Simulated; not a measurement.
# Zn2Cl8Ca2, PBE: a self-consistent calculation at fixed positions

Program: an electronic-structure code (development build), plane waves with its own PAW datasets. The cell is a known structure type with other elements put in, then strained and with its atoms displaced. It was generated, and needn't be a real material.

## Input

Lengths are in Å, energies in eV and positions fractional. Keys for the starting density, mixing and convergence are left out.

```yaml
crystal:
  lattice:
    - [-0.005899, 6.126973, 0.005481]
    - [6.094797, -0.005899, 0.029753]
    - [3.013673, 3.054867, -6.555027]
  atoms:
    - { symbol: Zn, position: [0.003949, 0.998725, 0.005927] }
    - { symbol: Zn, position: [0.758529, 0.247684, 0.507205] }
    - { symbol: Cl, position: [0.25429, 0.353168, 0.814202] }
    - { symbol: Cl, position: [0.106059, 0.182629, 0.313671] }
    - { symbol: Cl, position: [0.924302, 0.815785, 0.821052] }
    - { symbol: Cl, position: [0.581233, 0.502763, 0.32382] }
    - { symbol: Cl, position: [0.497677, 0.887602, 0.686629] }
    - { symbol: Cl, position: [0.654772, 0.066474, 0.17979] }
    - { symbol: Cl, position: [0.821073, 0.428175, 0.680587] }
    - { symbol: Cl, position: [0.179789, 0.763087, 0.178096] }
    - { symbol: Ca, position: [0.512523, 0.503203, 0.00684] }
    - { symbol: Ca, position: [0.2538, 0.744203, 0.508874] }
kpoints:
  mp_grid: { grid: [3, 3, 3], shift: [0.0, 0.0, 0.5] }
magnetization:
  spin_polarized: false
scf:
  occupations: { method: gaussian, width: 0.0223 }
  lower_state_search: "off"
hamiltonian:
  pseudopotentials: { kind: paw }
  xc: pbe
basis:
  ecutwfc: 420
```

## Result

- Free energy: -18927.3667 eV per cell, -1577.2806 eV per atom (its zero depends on the PAW datasets)
- Energy extrapolated to zero smearing: -18927.3667 eV per cell
- Valence electrons: 100
- k-points at the start of the run: 14
- Spin: not polarised

Electrons near each atom are the smooth valence density's integral over a sphere (radii in Å: Zn 1.40, Cl 1.28, Ca 1.40). The spheres may overlap, only waves up to 11 Å⁻¹ are summed, and the values aren't ionic charges.

| Atom | Electrons |
|---|---|
| Zn 1 | 11.63 |
| Zn 2 | 11.56 |
| Cl 3 | 6.33 |
| Cl 4 | 6.32 |
| Cl 5 | 6.32 |
| Cl 6 | 6.32 |
| Cl 7 | 6.31 |
| Cl 8 | 6.34 |
| Cl 9 | 6.35 |
| Cl 10 | 6.35 |
| Ca 11 | 8.49 |
| Ca 12 | 8.50 |

Long-wave Fourier components of the smooth valence density, as its integral over the cell times exp(-iG·r), in electrons:

| h k l | d, Å | Re | Im |
|---|---|---|---|
| 0 0 1 | 6.572 | 0.26 | 0.39 |
| 1 0 0 | 5.557 | 3.32 | 3.66 |
| 1 0 1 | 5.550 | 2.82 | -3.10 |
| 0 1 0 | 5.550 | 2.74 | -2.11 |
| 0 1 1 | 5.509 | 3.53 | 2.32 |
| 1 -1 0 | 4.325 | 0.47 | 0.29 |
| 1 1 1 | 4.317 | -0.57 | -1.24 |
| 1 -1 1 | 3.622 | 30.2 | -3.15 |
| 1 1 0 | 3.621 | 30.1 | -1.84 |
| 1 -1 -1 | 3.604 | 29.9 | -0.13 |
| 1 1 2 | 3.595 | 30.5 | -3.74 |
| 0 1 -1 | 3.574 | 8.52 | 8.71 |
| 1 0 -1 | 3.567 | 7.21 | -6.77 |
| 1 0 2 | 3.561 | 7.43 | 7.29 |

This state isn't known to be the ground state.
